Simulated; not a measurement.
# O6B2Gd2, RPBE +U: a self-consistent calculation at fixed positions

Program: an electronic-structure code (development build), plane waves with its own PAW datasets. The cell is a slab in vacuum. It was generated, and needn't be a real material.

## Input

Lengths are in Å, energies in eV and positions fractional. Keys for the starting density, mixing and convergence are left out.

```yaml
crystal:
  lattice:
    - [4.110435, 0.0, 0.0]
    - [1.960641, -3.612955, 0.0]
    - [0.0, 0.0, 23.65149416]
  atoms:
    - { symbol: O, position: [0.164774, 0.166189, 0.46224174] }
    - { symbol: O, position: [0.299279, 0.831768, 0.63637698] }
    - { symbol: O, position: [0.163909, 0.692559, 0.45948485] }
    - { symbol: O, position: [0.842207, 0.808435, 0.64061467] }
    - { symbol: O, position: [0.689692, 0.160712, 0.45017606] }
    - { symbol: O, position: [0.843213, 0.236391, 0.6379057] }
    - { symbol: B, position: [0.352828, 0.321902, 0.45755567] }
    - { symbol: B, position: [0.66187, 0.618775, 0.63799911] }
    - { symbol: Gd, position: [0.97771, 0.007221, 0.35938533], spin: 7.0 }
    - { symbol: Gd, position: [0.9737, 0.962668, 0.54559194], spin: 7.0 }
kpoints:
  mp_grid: { grid: [5, 5, 1], shift: [0.5, 0.5, 0.0] }
magnetization:
  spin_polarized: true
scf:
  occupations: { method: gaussian, width: 0.0562 }
hamiltonian:
  pseudopotentials: { kind: paw }
  xc: rpbe
  hubbard:
    projectors: all-electron-ortho-atomic
    sites: [{ species: Gd, l: f, u: 4.29, j: 0.6 }]
efield:
  axis: 3
  dipole_correction: true
basis:
  ecutwfc: 420
```

## Result

- Free energy: -22407.7067 eV per cell, -2240.7707 eV per atom (its zero depends on the PAW datasets)
- Energy extrapolated to zero smearing: -22407.7020 eV per cell
- Valence electrons: 78
- k-points at the start of the run: 13
- Spin: collinear
- Total spin moment of the cell: about 14.9 μB

Electrons near each atom are the smooth valence density's integral over a sphere (radii in Å: O 0.95, B 1.15, Gd 1.40). The spheres may overlap, only waves up to 11 Å⁻¹ are summed, and the values aren't ionic charges. The spin moments are the program's own, from other spheres that don't overlap.

| Atom | Electrons | Spin moment, μB |
|---|---|---|
| O 1 | 5.99 | -0.10 |
| O 2 | 5.80 | -0.03 |
| O 3 | 5.88 | -0.13 |
| O 4 | 5.80 | -0.03 |
| O 5 | 6.03 | -0.05 |
| O 6 | 5.76 | -0.01 |
| B 7 | 7.11 | 0.00 |
| B 8 | 5.87 | 0.00 |
| Gd 9 | 15.49 | 7.05 |
| Gd 10 | 15.68 | 6.90 |

Long-wave Fourier components of the smooth valence density, as the integral over the cell of the density times exp(-iG·r), in electrons:

| h k l | d, Å | Re | Im |
|---|---|---|---|
| 0 0 1 | 23.651 | -61.9 | 1.72 |
| 0 0 2 | 11.826 | 25.2 | -2.17 |
| 0 0 3 | 7.884 | 7.04 | 0.26 |
| 0 0 4 | 5.913 | -16.6 | 3.72 |
| 0 0 5 | 4.730 | 4.45 | -7.64 |
| 0 0 6 | 3.942 | 12.6 | 8.98 |
| 0 1 0 | 3.613 | 29.4 | 1.96 |
| 1 0 0 | 3.613 | 28.7 | 3.26 |
| 0 1 1 | 3.571 | -29.7 | -4.37 |
| 0 1 -1 | 3.571 | -16.7 | 3.41 |
| 1 0 1 | 3.571 | -26.7 | -4.51 |
| 1 0 -1 | 3.571 | -18.8 | 2.74 |
| 1 1 0 | 3.532 | 29.6 | 7.12 |
| 1 1 1 | 3.494 | -19.5 | -10.7 |

This state isn't known to be the ground state.
